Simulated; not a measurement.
# Si6S6Zr6, PBE: a self-consistent calculation at fixed positions

Program: an electronic-structure code (development build), plane waves with its own PAW datasets. The cell is a slab in vacuum. It was generated, and needn't be a real material.

## Input

Lengths are in Å, energies in eV and positions fractional. Keys for the starting density, mixing and convergence are left out.

```yaml
crystal:
  lattice:
    - [3.631548, 0.0, 0.0]
    - [-0.292659, -8.548408, 0.0]
    - [0.0, 0.0, 18.155939]
  atoms:
    - { symbol: Si, position: [0.985773, 0.038225, 0.044863] }
    - { symbol: Si, position: [0.01447, 0.177604, 0.219241] }
    - { symbol: Si, position: [0.032058, 0.332545, 0.392752] }
    - { symbol: Si, position: [0.515481, 0.110836, 0.131369] }
    - { symbol: Si, position: [0.52992, 0.252999, 0.305628] }
    - { symbol: Si, position: [0.560277, 0.39241, 0.484552] }
    - { symbol: S, position: [0.516081, 0.503431, 0.155653] }
    - { symbol: S, position: [0.525864, 0.648943, 0.326375] }
    - { symbol: S, position: [0.556538, 0.794505, 0.502378] }
    - { symbol: S, position: [0.001512, 0.642694, 0.022261] }
    - { symbol: S, position: [0.019816, 0.785003, 0.200001] }
    - { symbol: S, position: [0.025547, 0.928962, 0.374796] }
    - { symbol: Zr, position: [0.498723, 0.807094, 0.091776] }
    - { symbol: Zr, position: [0.531662, 0.94996, 0.267694] }
    - { symbol: Zr, position: [0.539831, 0.094501, 0.443545] }
    - { symbol: Zr, position: [0.016755, 0.341261, 0.08358] }
    - { symbol: Zr, position: [0.016814, 0.487694, 0.260526] }
    - { symbol: Zr, position: [0.031108, 0.63193, 0.43645] }
kpoints:
  mp_grid: { grid: [5, 2, 1], shift: [0.5, 0.5, 0.0] }
magnetization:
  spin_polarized: false
scf:
  occupations: { method: fermi_dirac }
  lower_state_search: "off"
hamiltonian:
  pseudopotentials: { kind: paw }
  xc: pbe
basis:
  ecutwfc: 420
```

## Result

- Free energy: -34346.0309 eV per cell, -1908.1128 eV per atom (its zero depends on the PAW datasets)
- Energy extrapolated to zero smearing: -34345.9418 eV per cell
- Valence electrons: 132
- k-points at the start of the run: 5
- Spin: not polarised

Electrons near each atom are the smooth valence density's integral over a sphere (radii in Å: Si 1.40, S 1.32, Zr 1.40). The spheres may overlap, only waves up to 11 Å⁻¹ are summed, and the values aren't ionic charges.

| Atom | Electrons |
|---|---|
| Si 1 | 3.36 |
| Si 2 | 3.68 |
| Si 3 | 3.65 |
| Si 4 | 3.70 |
| Si 5 | 3.67 |
| Si 6 | 3.31 |
| S 7 | 5.48 |
| S 8 | 5.52 |
| S 9 | 5.35 |
| S 10 | 5.32 |
| S 11 | 5.51 |
| S 12 | 5.49 |
| Zr 13 | 10.04 |
| Zr 14 | 10.17 |
| Zr 15 | 10.02 |
| Zr 16 | 10.02 |
| Zr 17 | 10.20 |
| Zr 18 | 10.05 |

Long-wave Fourier components of the smooth valence density, as its integral over the cell times exp(-iG·r), in electrons:

| h k l | d, Å | Re | Im |
|---|---|---|---|
| 0 0 1 | 18.156 | -6.82 | -78.8 |
| 0 0 2 | 9.078 | 6.24 | -0.99 |
| 0 1 0 | 8.548 | -2.36 | 12.5 |
| 0 1 1 | 7.734 | 1.27 | -0.12 |
| 0 1 -1 | 7.734 | -9.38 | -2.91 |
| 0 1 2 | 6.223 | -0.25 | 6.01 |
| 0 1 -2 | 6.223 | 1.00 | -0.62 |
| 0 0 3 | 6.052 | -6.56 | -24.5 |
| 0 1 3 | 4.939 | -0.56 | -0.53 |
| 0 1 -3 | 4.939 | 0.72 | 1.03 |
| 0 0 4 | 4.539 | 7.75 | -2.52 |
| 0 2 0 | 4.274 | 2.95 | 1.34 |
| 0 2 1 | 4.160 | -1.35 | 4.07 |
| 0 2 -1 | 4.160 | -10.3 | 19.5 |

This state isn't known to be the ground state.
